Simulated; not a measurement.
# O4Sm4Te2, a composed functional: a self-consistent calculation at fixed positions

Program: an electronic-structure code (development build), plane waves with its own PAW datasets. The cell is strained, with displaced atoms. It was generated, and needn't be a real material.

## Input

Lengths are in Å, energies in eV and positions fractional. Keys for the starting density, mixing and convergence are left out.

```yaml
crystal:
  lattice:
    - [-1.956361, 1.99674, 6.364251]
    - [3.995819, 0.062001, 0.006665]
    - [0.124002, 7.99749, 0.035851]
  atoms:
    - { symbol: O, position: [0.511309, 0.763244, 0.871814] }
    - { symbol: O, position: [0.507441, 0.725798, 0.373987] }
    - { symbol: O, position: [0.505691, 0.223877, 0.617458] }
    - { symbol: O, position: [0.478284, 0.2437, 0.13335] }
    - { symbol: Sm, position: [0.672343, 0.325846, 0.313777] }
    - { symbol: Sm, position: [0.676446, 0.361254, 0.831496] }
    - { symbol: Sm, position: [0.320464, 0.671807, 0.187391] }
    - { symbol: Sm, position: [0.326466, 0.674748, 0.651203] }
    - { symbol: Te, position: [0.012436, 0.987622, 0.99675] }
    - { symbol: Te, position: [0.008347, 0.072476, 0.511626] }
kpoints:
  mp_grid: { grid: [3, 5, 3], shift: [0.5, 0.5, 0.0] }
magnetization:
  spin_polarized: false
scf:
  occupations: { method: fermi_dirac, width: 0.0963 }
  lower_state_search: "off"
hamiltonian:
  pseudopotentials: { kind: paw }
  xc:
    exchange: { pbe: { weight: 1.0, kappa: 0.995, mu: 0.1423 } }
    correlation: { pbe: { weight: 1.0, beta: 0.0567 } }
basis:
  ecutwfc: 420
```

## Result

- Free energy: -48728.8841 eV per cell, -4872.8884 eV per atom (its zero depends on the PAW datasets)
- Energy extrapolated to zero smearing: -48727.4986 eV per cell
- Valence electrons: 120
- k-points at the start of the run: 23
- Spin: not polarised

Electrons near each atom are the smooth valence density's integral over a sphere (radii in Å: O 0.95, Sm 1.40, Te 1.40). The spheres may overlap, only waves up to 11 Å⁻¹ are summed, and the values aren't ionic charges.

| Atom | Electrons |
|---|---|
| O 1 | 5.65 |
| O 2 | 5.74 |
| O 3 | 5.67 |
| O 4 | 5.71 |
| Sm 5 | 13.85 |
| Sm 6 | 13.77 |
| Sm 7 | 13.83 |
| Sm 8 | 13.82 |
| Te 9 | 14.12 |
| Te 10 | 14.15 |

Long-wave Fourier components of the smooth valence density, as its integral over the cell times exp(-iG·r), in electrons:

| h k l | d, Å | Re | Im |
|---|---|---|---|
| 0 0 1 | 7.607 | -1.81 | -1.22 |
| 1 0 0 | 6.358 | -19.1 | -1.91 |
| 1 0 1 | 5.842 | -0.38 | 4.94 |
| 1 0 -1 | 4.274 | 2.86 | 0.06 |
| 1 0 2 | 3.823 | 1.95 | -4.08 |
| 0 1 0 | 3.814 | 0.77 | -2.87 |
| 1 -1 0 | 3.807 | -0.55 | 1.48 |
| 0 0 2 | 3.804 | -1.46 | -2.02 |
| 0 1 1 | 3.586 | 0.15 | 5.28 |
| 1 -1 1 | 3.497 | 2.83 | -6.73 |
| 1 -1 -1 | 3.320 | 1.95 | -9.71 |
| 2 0 1 | 3.319 | 0.88 | -0.09 |
| 0 1 -1 | 3.257 | 1.59 | 2.23 |
| 2 0 0 | 3.179 | 16.4 | -3.06 |

This state isn't known to be the ground state.
